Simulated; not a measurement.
# Mg2S2O8, LDA: a self-consistent calculation at fixed positions

Program: an electronic-structure code (development build), plane waves with its own PAW datasets. The cell matches entry 2300129 of the Crystallography Open Database, at 1.015 times its volume per atom.

## Input

Lengths are in Å, energies in eV and positions fractional. Keys for the starting density, mixing and convergence are left out.

```yaml
crystal:
  lattice:
    - [2.597266, 3.953622, 0.0]
    - [2.597266, -3.953622, 0.0]
    - [0.0, 0.0, -6.499159]
  atoms:
    - { symbol: Mg, position: [0.0, 0.0, 0.0] }
    - { symbol: Mg, position: [0.0, 0.0, 0.5] }
    - { symbol: S, position: [0.35104, 0.64896, 0.75] }
    - { symbol: S, position: [0.64896, 0.35104, 0.25] }
    - { symbol: O, position: [0.24966, 0.75034, 0.93736] }
    - { symbol: O, position: [0.75034, 0.24966, 0.43736] }
    - { symbol: O, position: [0.75034, 0.24966, 0.06264] }
    - { symbol: O, position: [0.24966, 0.75034, 0.56264] }
    - { symbol: O, position: [0.69639, 0.77147, 0.75] }
    - { symbol: O, position: [0.30361, 0.22853, 0.25] }
    - { symbol: O, position: [0.77147, 0.69639, 0.25] }
    - { symbol: O, position: [0.22853, 0.30361, 0.75] }
kpoints:
  mp_grid: { grid: [4, 4, 3], shift: [0.0, 0.0, 0.0] }
magnetization:
  spin_polarized: false
scf:
  occupations: { method: fermi_dirac }
  lower_state_search: "off"
hamiltonian:
  pseudopotentials: { kind: paw }
  xc: lda
basis:
  ecutwfc: 420
```

## Result

- Free energy: -9988.6109 eV per cell, -832.3842 eV per atom (its zero depends on the PAW datasets)
- Energy extrapolated to zero smearing: -9988.6109 eV per cell
- Valence electrons: 80
- k-points at the start of the run: 14
- Spin: not polarised

Electrons near each atom are the smooth valence density's integral over a sphere (radii in Å: Mg 1.40, S 1.32, O 0.95). The spheres may overlap, only waves up to 11 Å⁻¹ are summed, and the values aren't ionic charges.

| Atom | Electrons |
|---|---|
| Mg 1 | 9.46 |
| Mg 2 | 9.46 |
| S 3 | 10.14 |
| S 4 | 10.14 |
| O 5 | 5.97 |
| O 6 | 5.97 |
| O 7 | 5.97 |
| O 8 | 5.97 |
| O 9 | 5.93 |
| O 10 | 5.93 |
| O 11 | 5.93 |
| O 12 | 5.93 |

Long-wave Fourier components of the smooth valence density, as its integral over the cell times exp(-iG·r), in electrons:

| h k l | d, Å | Re | Im |
|---|---|---|---|
| 0 1 0 | 4.341 | 9.85 | 0.00 |
| 1 0 0 | 4.341 | 9.85 | 0.00 |
| 1 -1 0 | 3.954 | 11.3 | 0.00 |
| 0 1 1 | 3.610 | -12.7 | 0.00 |
| 0 1 -1 | 3.610 | 12.7 | 0.00 |
| 1 0 1 | 3.610 | 12.7 | 0.00 |
| 1 0 -1 | 3.610 | -12.7 | 0.00 |
| 1 -1 1 | 3.378 | -13.7 | 0.00 |
| 1 -1 -1 | 3.378 | 13.7 | 0.00 |
| 0 0 2 | 3.250 | 4.02 | 0.00 |
| 0 1 2 | 2.602 | 16.9 | 0.00 |
| 0 1 -2 | 2.602 | 16.9 | 0.00 |
| 1 0 2 | 2.602 | 16.9 | 0.00 |
| 1 0 -2 | 2.602 | 16.9 | 0.00 |

This state isn't known to be the ground state.
